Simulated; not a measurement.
# F6Co2, r2SCAN: a self-consistent calculation at fixed positions

Program: an electronic-structure code (development build), plane waves with its own PAW datasets. The cell is a known structure type with other elements put in, at an estimated volume. It was generated, and needn't be a real material.

## Input

Lengths are in Å, energies in eV and positions fractional. Keys for the starting density, mixing and convergence are left out.

```yaml
crystal:
  lattice:
    - [5.348579, 0.0, 0.0]
    - [-2.67429, 1.543999, 4.476052]
    - [-2.67429, -4.632007, 0.0]
  atoms:
    - { symbol: F, position: [0.0603, 0.75, 0.25] }
    - { symbol: F, position: [0.9397, 0.75, 0.6897] }
    - { symbol: F, position: [0.5, 0.75, 0.8103] }
    - { symbol: F, position: [0.9397, 0.25, 0.75] }
    - { symbol: F, position: [0.0603, 0.25, 0.3103] }
    - { symbol: F, position: [0.5, 0.25, 0.1897] }
    - { symbol: Co, position: [0.0, 0.0, 0.0], spin: 3.0 }
    - { symbol: Co, position: [0.0, 0.5, 0.5], spin: -3.0 }
kpoints:
  mp_grid: { grid: [5, 4, 4], shift: [0.5, 0.0, 0.5] }
magnetization:
  spin_polarized: true
scf:
  occupations: { method: fermi_dirac, width: 0.0419 }
hamiltonian:
  pseudopotentials: { kind: paw }
  xc: r2scan
basis:
  ecutwfc: 500
```

## Result

- Free energy: -15121.2703 eV per cell, -1890.1588 eV per atom (its zero depends on the PAW datasets)
- Energy extrapolated to zero smearing: -15121.2703 eV per cell
- Valence electrons: 76
- k-points at the start of the run: 40
- Spin: collinear
- Total spin moment of the cell: about 0.0 μB

Electrons near each atom are the smooth valence density's integral over a sphere (radii in Å: F 0.96, Co 1.39). The spheres may overlap, only waves up to 11 Å⁻¹ are summed, and the values aren't ionic charges. The spin moments are the program's own, from other spheres that don't overlap.

| Atom | Electrons | Spin moment, μB |
|---|---|---|
| F 1 | 6.73 | -0.03 |
| F 2 | 6.73 | 0.00 |
| F 3 | 6.73 | 0.03 |
| F 4 | 6.73 | -0.03 |
| F 5 | 6.73 | 0.00 |
| F 6 | 6.73 | 0.03 |
| Co 7 | 16.81 | 3.06 |
| Co 8 | 16.81 | -3.06 |

Long-wave Fourier components of the smooth valence density, as its integral over the cell times exp(-iG·r), in electrons:

| h k l | d, Å | Re | Im |
|---|---|---|---|
| 0 0 1 | 4.379 | 0.02 | 0.00 |
| 1 0 0 | 3.813 | 37.1 | 0.00 |
| 0 1 -1 | 3.813 | 37.1 | 0.00 |
| 1 -1 -1 | 3.813 | 37.1 | 0.00 |
| 0 1 1 | 2.718 | 14.3 | 0.00 |
| 1 1 -1 | 2.718 | 14.3 | 0.00 |
| 1 -2 0 | 2.718 | 14.3 | 0.00 |
| 2 -1 -1 | 2.674 | 11.3 | 0.00 |
| 1 -1 1 | 2.674 | 11.4 | 0.00 |
| 1 0 -2 | 2.674 | 11.3 | 0.00 |
| 1 1 0 | 2.323 | 0.11 | 0.00 |
| 0 2 -1 | 2.323 | -0.11 | 0.00 |
| 1 0 1 | 2.296 | -12.9 | 0.00 |
| 2 0 -1 | 2.296 | 13.0 | 0.00 |

This state isn't known to be the ground state.
